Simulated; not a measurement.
# Ir4As8, a composed functional: a self-consistent calculation at fixed positions

Program: an electronic-structure code (development build), plane waves with its own PAW datasets. The cell is a crystal's, with a point defect. It was generated, and needn't be a real material.

## Input

Lengths are in Å, energies in eV and positions fractional. Keys for the starting density, mixing and convergence are left out.

```yaml
crystal:
  lattice:
    - [5.938044, -0.088564, -0.052666]
    - [-0.08881, 6.091877, -0.243421]
    - [-2.428291, -0.191465, 5.53142]
  atoms:
    - { symbol: Ir, position: [0.289487, 0.011816, 0.301169] }
    - { symbol: Ir, position: [0.698726, 0.49518, 0.19068] }
    - { symbol: As, position: [0.714582, 0.993636, 0.720808] }
    - { symbol: Ir, position: [0.279904, 0.496684, 0.783904] }
    - { symbol: As, position: [0.326237, 0.381441, 0.180087] }
    - { symbol: As, position: [0.640939, 0.854797, 0.299179] }
    - { symbol: As, position: [0.64802, 0.654459, 0.807483] }
    - { symbol: As, position: [0.340035, 0.133348, 0.678257] }
    - { symbol: Ir, position: [0.149418, 0.61542, 0.359141] }
    - { symbol: As, position: [0.870287, 0.113441, 0.104661] }
    - { symbol: As, position: [0.827714, 0.365947, 0.646629] }
    - { symbol: As, position: [0.148011, 0.898271, 0.89004] }
kpoints:
  mp_grid: { grid: [4, 3, 4], shift: [0.0, 0.0, 0.5] }
magnetization:
  spin_polarized: false
scf:
  occupations: { method: fermi_dirac }
  lower_state_search: "off"
hamiltonian:
  pseudopotentials: { kind: paw }
  xc: { exchange: { rpbe: 0.62, b88: 0.38 }, correlation: pbe }
basis:
  ecutwfc: 420
```

## Result

- Free energy: -86739.3467 eV per cell, -7228.2789 eV per atom (its zero depends on the PAW datasets)
- Energy extrapolated to zero smearing: -86739.2663 eV per cell
- Valence electrons: 188
- k-points at the start of the run: 24
- Spin: not polarised

Electrons near each atom are the smooth valence density's integral over a sphere (radii in Å: Ir 1.40, As 1.40). The spheres may overlap, only waves up to 11 Å⁻¹ are summed, and the values aren't ionic charges.

| Atom | Electrons |
|---|---|
| Ir 1 | 16.68 |
| Ir 2 | 16.40 |
| As 3 | 14.98 |
| Ir 4 | 16.41 |
| As 5 | 14.81 |
| As 6 | 14.48 |
| As 7 | 14.66 |
| As 8 | 14.72 |
| Ir 9 | 16.16 |
| As 10 | 14.48 |
| As 11 | 14.19 |
| As 12 | 14.40 |

Long-wave Fourier components of the smooth valence density, as its integral over the cell times exp(-iG·r), in electrons:

| h k l | d, Å | Re | Im |
|---|---|---|---|
| 0 1 0 | 6.075 | -0.89 | 0.32 |
| 0 0 1 | 5.496 | 5.25 | -0.83 |
| 1 0 0 | 5.409 | -11.3 | -4.73 |
| 1 0 -1 | 5.028 | 9.15 | 4.46 |
| 0 1 -1 | 4.251 | -3.29 | -2.14 |
| 1 -1 0 | 4.166 | 7.43 | 3.90 |
| 1 1 0 | 3.924 | -2.61 | -2.64 |
| 0 1 1 | 3.920 | 3.25 | 3.00 |
| 1 1 -1 | 3.909 | 26.0 | -2.05 |
| 1 -1 -1 | 3.838 | 26.5 | 3.04 |
| 1 0 1 | 3.244 | -1.41 | 2.60 |
| 0 2 0 | 3.037 | 38.3 | 0.39 |
| 1 0 -2 | 2.999 | -3.38 | -2.57 |
| 1 -1 1 | 2.967 | 19.7 | 2.79 |

This state isn't known to be the ground state.
